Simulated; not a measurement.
# IrGa2Gd3Mn3, a composed functional: a self-consistent calculation at fixed positions

Program: an electronic-structure code (development build), plane waves with its own PAW datasets. The cell is a known structure type with other elements put in, at an estimated volume. It was generated, and needn't be a real material.

## Input

Lengths are in Å, energies in eV and positions fractional. Keys for the starting density, mixing and convergence are left out.

```yaml
crystal:
  lattice:
    - [3.530701, 6.115351, 0.0]
    - [-3.530701, 6.115351, 0.0]
    - [0.0, 0.0, 4.305658]
  atoms:
    - { symbol: Ir, position: [0.0, 0.0, 0.5] }
    - { symbol: Ga, position: [0.3333, 0.3334, 0.0] }
    - { symbol: Ga, position: [0.6667, 0.6666, 0.0] }
    - { symbol: Gd, position: [0.569, 0.431, 0.5] }
    - { symbol: Gd, position: [0.431, 0.0, 0.5] }
    - { symbol: Gd, position: [0.0, 0.569, 0.5] }
    - { symbol: Mn, position: [0.261, 0.739, 0.0] }
    - { symbol: Mn, position: [0.739, 0.0, 0.0] }
    - { symbol: Mn, position: [0.0, 0.261, 0.0] }
kpoints:
  mp_grid: { grid: [3, 3, 4], shift: [0.0, 0.0, 0.0] }
magnetization:
  spin_polarized: false
scf:
  occupations: { method: fermi_dirac }
hamiltonian:
  pseudopotentials: { kind: paw }
  xc: { exchange: r2scan, correlation: pbesol }
basis:
  ecutwfc: 500
```

## Result

- Free energy: -59320.9489 eV per cell, -6591.2165 eV per atom (its zero depends on the PAW datasets)
- Energy extrapolated to zero smearing: -59320.5704 eV per cell
- Valence electrons: 142
- k-points at the start of the run: 19 (the crystal's symmetry wasn't imposed)
- Spin: not polarised

Electrons near each atom are the smooth valence density's integral over a sphere (radii in Å: Ir 1.40, Ga 1.40, Gd 1.40, Mn 1.40). The spheres may overlap, only waves up to 11 Å⁻¹ are summed, and the values aren't ionic charges.

| Atom | Electrons |
|---|---|
| Ir 1 | 15.74 |
| Ga 2 | 12.31 |
| Ga 3 | 12.31 |
| Gd 4 | 15.88 |
| Gd 5 | 15.88 |
| Gd 6 | 15.88 |
| Mn 7 | 14.22 |
| Mn 8 | 14.22 |
| Mn 9 | 14.22 |

Long-wave Fourier components of the smooth valence density, as its integral over the cell times exp(-iG·r), in electrons:

| h k l | d, Å | Re | Im |
|---|---|---|---|
| 0 1 0 | 6.115 | 2.22 | 0.00 |
| 1 0 0 | 6.115 | 2.23 | 0.00 |
| 1 1 0 | 6.115 | 2.23 | 0.00 |
| 0 0 1 | 4.306 | 5.51 | 0.00 |
| 1 -1 0 | 3.531 | 4.52 | 5.25 |
| 1 2 0 | 3.531 | 4.52 | 5.25 |
| 2 1 0 | 3.531 | 4.52 | -5.25 |
| 0 1 1 | 3.521 | -2.05 | 0.00 |
| 0 1 -1 | 3.521 | -2.06 | 0.00 |
| 1 0 1 | 3.521 | -2.04 | 0.00 |
| 1 0 -1 | 3.521 | -2.05 | 0.00 |
| 1 1 1 | 3.521 | -2.05 | 0.00 |
| 1 1 -1 | 3.521 | -2.04 | 0.00 |
| 0 2 0 | 3.058 | 15.2 | 0.00 |

This state isn't known to be the ground state.
